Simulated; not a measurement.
# CsVO3, a composed functional: a self-consistent calculation at fixed positions

Program: an electronic-structure code (development build), plane waves with its own PAW datasets. The cell is a known structure type with other elements put in, at an estimated volume. It was generated, and needn't be a real material.

## Input

Lengths are in Å, energies in eV and positions fractional. Keys for the starting density, mixing and convergence are left out.

```yaml
crystal:
  lattice:
    - [-4.09130547, 0.0, 0.0]
    - [0.0, -2.91454725, 2.92487099]
    - [0.0, 2.91454725, 2.92487099]
  atoms:
    - { symbol: Cs, position: [0.0, 0.0, 0.0] }
    - { symbol: V, position: [0.5, 0.517, 0.517], spin: 2.0 }
    - { symbol: O, position: [0.0, 0.489, 0.489] }
    - { symbol: O, position: [0.5, 0.99233, 0.50453] }
    - { symbol: O, position: [0.5, 0.50453, 0.99233] }
kpoints:
  mp_grid: { grid: [5, 4, 4], shift: [0, 0, 0] }
magnetization:
  spin_polarized: true
scf:
  occupations: { method: fermi_dirac }
hamiltonian:
  pseudopotentials: { kind: paw }
  xc:
    exchange: hjs_pbesol
    correlation: pbesol
    exx: { coeff: 0.242, omega: 0.208 }
basis:
  ecutwfc: 420
```

## Result

- Free energy: -10192.1771 eV per cell, -2038.4354 eV per atom (its zero depends on the PAW datasets)
- Energy extrapolated to zero smearing: -10192.1764 eV per cell
- Valence electrons: 40
- k-points at the start of the run: 21
- Spin: collinear, with every site's spin moment under 0.01 μB

Electrons near each atom are the smooth valence density's integral over a sphere (radii in Å: Cs 1.40, V 1.40, O 0.95). The spheres may overlap, only waves up to 11 Å⁻¹ are summed, and the values aren't ionic charges.

| Atom | Electrons |
|---|---|
| Cs 1 | 6.80 |
| V 2 | 12.27 |
| O 3 | 5.57 |
| O 4 | 5.56 |
| O 5 | 5.56 |

Long-wave Fourier components of the smooth valence density, as the integral over the cell of the density times exp(-iG·r), in electrons:

| h k l | d, Å | Re | Im |
|---|---|---|---|
| 0 0 1 | 4.129 | -9.80 | 1.11 |
| 0 1 0 | 4.129 | -9.80 | 1.11 |
| 1 0 0 | 4.091 | -9.84 | 0.00 |
| 0 1 1 | 2.925 | 6.08 | -1.32 |
| 0 1 -1 | 2.914 | 6.30 | 0.00 |
| 1 0 1 | 2.906 | 6.20 | -1.51 |
| 1 0 -1 | 2.906 | 6.20 | 1.51 |
| 1 1 0 | 2.906 | 6.20 | -1.51 |
| 1 -1 0 | 2.906 | 6.20 | 1.51 |
| 1 1 1 | 2.379 | 6.05 | 2.13 |
| 1 -1 -1 | 2.379 | 6.05 | -2.13 |
| 1 1 -1 | 2.374 | 5.88 | 0.00 |
| 1 -1 1 | 2.374 | 5.88 | 0.00 |
| 0 0 2 | 2.064 | 15.6 | -0.65 |

This state isn't known to be the ground state. A hybrid can settle in a wrong state on a partly filled d or f shell, so these values are doubtful.
